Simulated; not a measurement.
# KI4, a composed functional: a self-consistent calculation at fixed positions

Program: an electronic-structure code (development build), plane waves with its own PAW datasets. The system is an isolated atom, molecule or cluster in a periodic box.

## Input

Lengths are in Å, energies in eV and positions fractional. Keys for the starting density, mixing and convergence are left out.

```yaml
crystal:
  lattice:
    - [12.297397, 0.0, 0.0]
    - [0.0, 12.297397, 0.0]
    - [0.0, 0.0, 12.297397]
  atoms:
    - { symbol: K, position: [0.5, 0.5, 0.5] }
    - { symbol: I, position: [0.666683434, 0.666683434, 0.666683434] }
    - { symbol: I, position: [0.666683434, 0.333316566, 0.333316566] }
    - { symbol: I, position: [0.333316566, 0.666683434, 0.333316566] }
    - { symbol: I, position: [0.333316566, 0.333316566, 0.666683434] }
kpoints:
  mp_grid: { grid: [1, 1, 1], shift: [0.0, 0.0, 0.0] }
magnetization:
  spin_polarized: false
scf:
  occupations: { method: gaussian, width: 0.0438 }
  lower_state_search: "off"
hamiltonian:
  pseudopotentials: { kind: paw }
  xc:
    exchange: { pbe: { weight: 1.0, kappa: 0.498, mu: 0.2552 } }
    correlation: pbesol
basis:
  ecutwfc: 420
```

## Result

- Free energy: -31709.3059 eV per cell, -6341.8612 eV per atom (its zero depends on the PAW datasets)
- Energy extrapolated to zero smearing: -31709.2526 eV per cell
- Valence electrons: 77
- k-points at the start of the run: 1
- Spin: not polarised

Electrons near each atom are the smooth valence density's integral over a sphere (radii in Å: K 1.40, I 1.40). The spheres may overlap, only waves up to 11 Å⁻¹ are summed, and the values aren't ionic charges.

| Atom | Electrons |
|---|---|
| K 1 | 7.79 |
| I 2 | 14.94 |
| I 3 | 14.94 |
| I 4 | 14.94 |
| I 5 | 14.94 |

Long-wave Fourier components of the smooth valence density, as its integral over the cell times exp(-iG·r), in electrons:

| h k l | d, Å | Re | Im |
|---|---|---|---|
| 0 0 1 | 12.297 | -41.2 | 0.00 |
| 0 1 0 | 12.297 | -41.2 | 0.00 |
| 1 0 0 | 12.297 | -41.2 | 0.00 |
| 0 1 1 | 8.696 | 23.8 | 0.00 |
| 0 1 -1 | 8.696 | 23.8 | 0.00 |
| 1 0 1 | 8.696 | 23.8 | 0.00 |
| 1 0 -1 | 8.696 | 23.8 | 0.00 |
| 1 1 0 | 8.696 | 23.8 | 0.00 |
| 1 -1 0 | 8.696 | 23.8 | 0.00 |
| 1 1 1 | 7.100 | -15.3 | -39.7 |
| 1 1 -1 | 7.100 | -15.3 | 39.7 |
| 1 -1 1 | 7.100 | -15.3 | 39.7 |
| 1 -1 -1 | 7.100 | -15.3 | -39.7 |
| 0 0 2 | 6.149 | -22.1 | 0.00 |

This state isn't known to be the ground state.
